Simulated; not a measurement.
# Nb3Ge6, a composed functional: a self-consistent calculation at fixed positions

Program: an electronic-structure code (development build), plane waves with its own PAW datasets. The cell is strained, with displaced atoms. It was generated, and needn't be a real material.

## Input

Lengths are in Å, energies in eV and positions fractional. Keys for the starting density, mixing and convergence are left out.

```yaml
crystal:
  lattice:
    - [2.313367, 4.199687, 0.105059]
    - [-2.642796, 4.389883, -0.130996]
    - [0.32233, -0.020448, 7.106132]
  atoms:
    - { symbol: Nb, position: [0.525284, 0.484593, 0.511532] }
    - { symbol: Nb, position: [0.471373, 0.009716, 0.823873] }
    - { symbol: Nb, position: [0.972397, 0.521035, 0.172733] }
    - { symbol: Ge, position: [0.193133, 0.178096, 0.505201] }
    - { symbol: Ge, position: [0.847959, 0.302114, 0.84099] }
    - { symbol: Ge, position: [0.645387, 0.188838, 0.168368] }
    - { symbol: Ge, position: [0.80744, 0.818962, 0.507426] }
    - { symbol: Ge, position: [0.184198, 0.643527, 0.814587] }
    - { symbol: Ge, position: [0.330625, 0.810409, 0.157774] }
kpoints:
  mp_grid: { grid: [4, 4, 3], shift: [0.0, 0.0, 0.0] }
magnetization:
  spin_polarized: false
scf:
  occupations: { method: cold, width: 0.0103 }
  lower_state_search: "off"
hamiltonian:
  pseudopotentials: { kind: paw }
  xc:
    exchange: { pbe: { weight: 1.0, kappa: 1.115, mu: 0.2592 } }
    correlation: lda
basis:
  ecutwfc: 420
```

## Result

- Free energy: -40003.2472 eV per cell, -4444.8052 eV per atom (its zero depends on the PAW datasets)
- Energy extrapolated to zero smearing: -40003.2472 eV per cell
- Valence electrons: 123
- k-points at the start of the run: 26
- Spin: not polarised

Electrons near each atom are the smooth valence density's integral over a sphere (radii in Å: Nb 1.40, Ge 1.40). The spheres may overlap, only waves up to 11 Å⁻¹ are summed, and the values aren't ionic charges.

| Atom | Electrons |
|---|---|
| Nb 1 | 11.49 |
| Nb 2 | 11.48 |
| Nb 3 | 11.38 |
| Ge 4 | 13.20 |
| Ge 5 | 13.18 |
| Ge 6 | 13.11 |
| Ge 7 | 13.27 |
| Ge 8 | 13.19 |
| Ge 9 | 13.06 |

Long-wave Fourier components of the smooth valence density, as the integral over the cell of the density times exp(-iG·r), in electrons:

| h k l | d, Å | Re | Im |
|---|---|---|---|
| 0 0 1 | 7.083 | -1.27 | 2.64 |
| 0 1 0 | 4.421 | -1.67 | -2.00 |
| 1 1 0 | 4.285 | -0.01 | -0.33 |
| 1 0 0 | 4.139 | -2.30 | -0.67 |
| 0 1 -1 | 3.899 | -3.18 | 0.52 |
| 1 0 1 | 3.700 | 3.44 | 2.94 |
| 1 1 -1 | 3.667 | 10.7 | -0.43 |
| 1 1 1 | 3.666 | 11.2 | -1.43 |
| 0 1 1 | 3.618 | 0.36 | -2.10 |
| 0 0 2 | 3.541 | -1.73 | -4.51 |
| 1 0 -1 | 3.459 | -3.88 | -6.03 |
| 0 1 -2 | 2.884 | -1.11 | 1.20 |
| 1 0 2 | 2.800 | 0.86 | 10.2 |
| 1 1 -2 | 2.731 | -11.2 | -2.73 |

This state isn't known to be the ground state.
